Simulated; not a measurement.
# MnF3Cs, r2SCAN: a self-consistent calculation at fixed positions

Program: an electronic-structure code (development build), plane waves with its own PAW datasets. The cell is a known structure type with other elements put in, at an estimated volume. It was generated, and needn't be a real material.

## Input

Lengths are in Å, energies in eV and positions fractional. Keys for the starting density, mixing and convergence are left out.

```yaml
crystal:
  lattice:
    - [4.42563299, 0.0, 0.0]
    - [0.0, 4.42563299, 0.0]
    - [0.0, 0.0, 4.42563299]
  atoms:
    - { symbol: Mn, position: [0.0, 0.0, 0.0], spin: 4.5 }
    - { symbol: F, position: [0.5, 0.0, 0.0] }
    - { symbol: F, position: [0.0, 0.5, 0.0] }
    - { symbol: F, position: [0.0, 0.0, 0.5] }
    - { symbol: Cs, position: [0.5, 0.5, 0.5] }
kpoints:
  mp_grid: { grid: [4, 4, 4], shift: [0.0, 0.0, 0.0] }
magnetization:
  spin_polarized: true
scf:
  occupations: { method: fermi_dirac }
hamiltonian:
  pseudopotentials: { kind: paw }
  xc: r2scan
basis:
  ecutwfc: 500
```

## Result

- Free energy: -12025.2712 eV per cell, -2405.0542 eV per atom (its zero depends on the PAW datasets)
- Energy extrapolated to zero smearing: -12025.2712 eV per cell
- Valence electrons: 45
- k-points at the start of the run: 10
- Spin: collinear
- Total spin moment of the cell: about 5.0 μB

Electrons near each atom are the smooth valence density's integral over a sphere (radii in Å: Mn 1.40, F 0.96, Cs 1.40). The spheres may overlap, only waves up to 11 Å⁻¹ are summed, and the values aren't ionic charges. The spin moments are the program's own, from other spheres that don't overlap.

| Atom | Electrons | Spin moment, μB |
|---|---|---|
| Mn 1 | 13.76 | 4.35 |
| F 2 | 6.72 | 0.05 |
| F 3 | 6.72 | 0.05 |
| F 4 | 6.72 | 0.05 |
| Cs 5 | 6.71 | 0.00 |

Long-wave Fourier components of the smooth valence density, as its integral over the cell times exp(-iG·r), in electrons:

| h k l | d, Å | Re | Im |
|---|---|---|---|
| 0 0 1 | 4.426 | 13.3 | 0.00 |
| 0 1 0 | 4.426 | 13.3 | 0.00 |
| 1 0 0 | 4.426 | 13.3 | 0.00 |
| 0 1 1 | 3.129 | 8.09 | 0.00 |
| 0 1 -1 | 3.129 | 8.09 | 0.00 |
| 1 0 1 | 3.129 | 8.09 | 0.00 |
| 1 0 -1 | 3.129 | 8.09 | 0.00 |
| 1 1 0 | 3.129 | 8.09 | 0.00 |
| 1 -1 0 | 3.129 | 8.09 | 0.00 |
| 1 1 1 | 2.555 | -7.68 | 0.00 |
| 1 1 -1 | 2.555 | -7.68 | 0.00 |
| 1 -1 1 | 2.555 | -7.68 | 0.00 |
| 1 -1 -1 | 2.555 | -7.68 | 0.00 |
| 0 0 2 | 2.213 | 22.9 | 0.00 |

This state isn't known to be the ground state.
